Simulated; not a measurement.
# NGeCa3, r2SCAN: a self-consistent calculation at fixed positions

Program: an electronic-structure code (development build), plane waves with its own PAW datasets. The cell is disordered. It was generated, and needn't be a real material.

## Input

Lengths are in Å, energies in eV and positions fractional. Keys for the starting density, mixing and convergence are left out.

```yaml
crystal:
  lattice:
    - [5.311575, 0.013128, 1.098504]
    - [0.20959, 4.934109, 0.00151]
    - [0.357515, 0.438628, 4.780461]
  atoms:
    - { symbol: "N", position: [0.328665, 0.841491, 0.927965] }
    - { symbol: Ge, position: [0.881111, 0.885925, 0.861629] }
    - { symbol: Ca, position: [0.471939, 0.095872, 0.298229] }
    - { symbol: Ca, position: [0.162678, 0.371214, 0.856656] }
    - { symbol: Ca, position: [0.799952, 0.567946, 0.43796] }
kpoints:
  mp_grid: { grid: [4, 4, 4], shift: [0.0, 0.0, 0.0] }
magnetization:
  spin_polarized: false
scf:
  occupations: { method: tetrahedron }
  lower_state_search: "off"
hamiltonian:
  pseudopotentials: { kind: paw }
  xc: r2scan
basis:
  ecutwfc: 500
```

## Result

- Free energy: -10151.3782 eV per cell, -2030.2756 eV per atom (its zero depends on the PAW datasets)
- Valence electrons: 49
- k-points at the start of the run: 36
- Spin: not polarised

Electrons near each atom are the smooth valence density's integral over a sphere (radii in Å: N 1.02, Ge 1.40, Ca 1.40). The spheres may overlap, only waves up to 11 Å⁻¹ are summed, and the values aren't ionic charges.

| Atom | Electrons |
|---|---|
| N 1 | 4.46 |
| Ge 2 | 12.90 |
| Ca 3 | 8.44 |
| Ca 4 | 8.52 |
| Ca 5 | 8.46 |

Long-wave Fourier components of the smooth valence density, as its integral over the cell times exp(-iG·r), in electrons:

| h k l | d, Å | Re | Im |
|---|---|---|---|
| 1 0 0 | 5.215 | 5.71 | 3.66 |
| 0 1 0 | 4.916 | 5.67 | 5.11 |
| 0 0 1 | 4.612 | 7.23 | 6.93 |
| 1 0 1 | 4.042 | 7.43 | 6.28 |
| 1 1 0 | 3.611 | -13.3 | 6.47 |
| 1 -1 0 | 3.544 | 4.53 | -4.45 |
| 0 1 1 | 3.518 | 2.55 | 3.99 |
| 1 1 1 | 3.270 | -2.58 | 11.3 |
| 0 1 -1 | 3.228 | 12.9 | 2.33 |
| 1 0 -1 | 3.067 | 3.83 | -17.9 |
| 1 -1 1 | 2.993 | -5.55 | 20.1 |
| 1 -1 -1 | 2.657 | 13.5 | -0.96 |
| 2 0 0 | 2.608 | -2.75 | 11.8 |
| 2 0 1 | 2.591 | -1.99 | -2.73 |

This state isn't known to be the ground state.
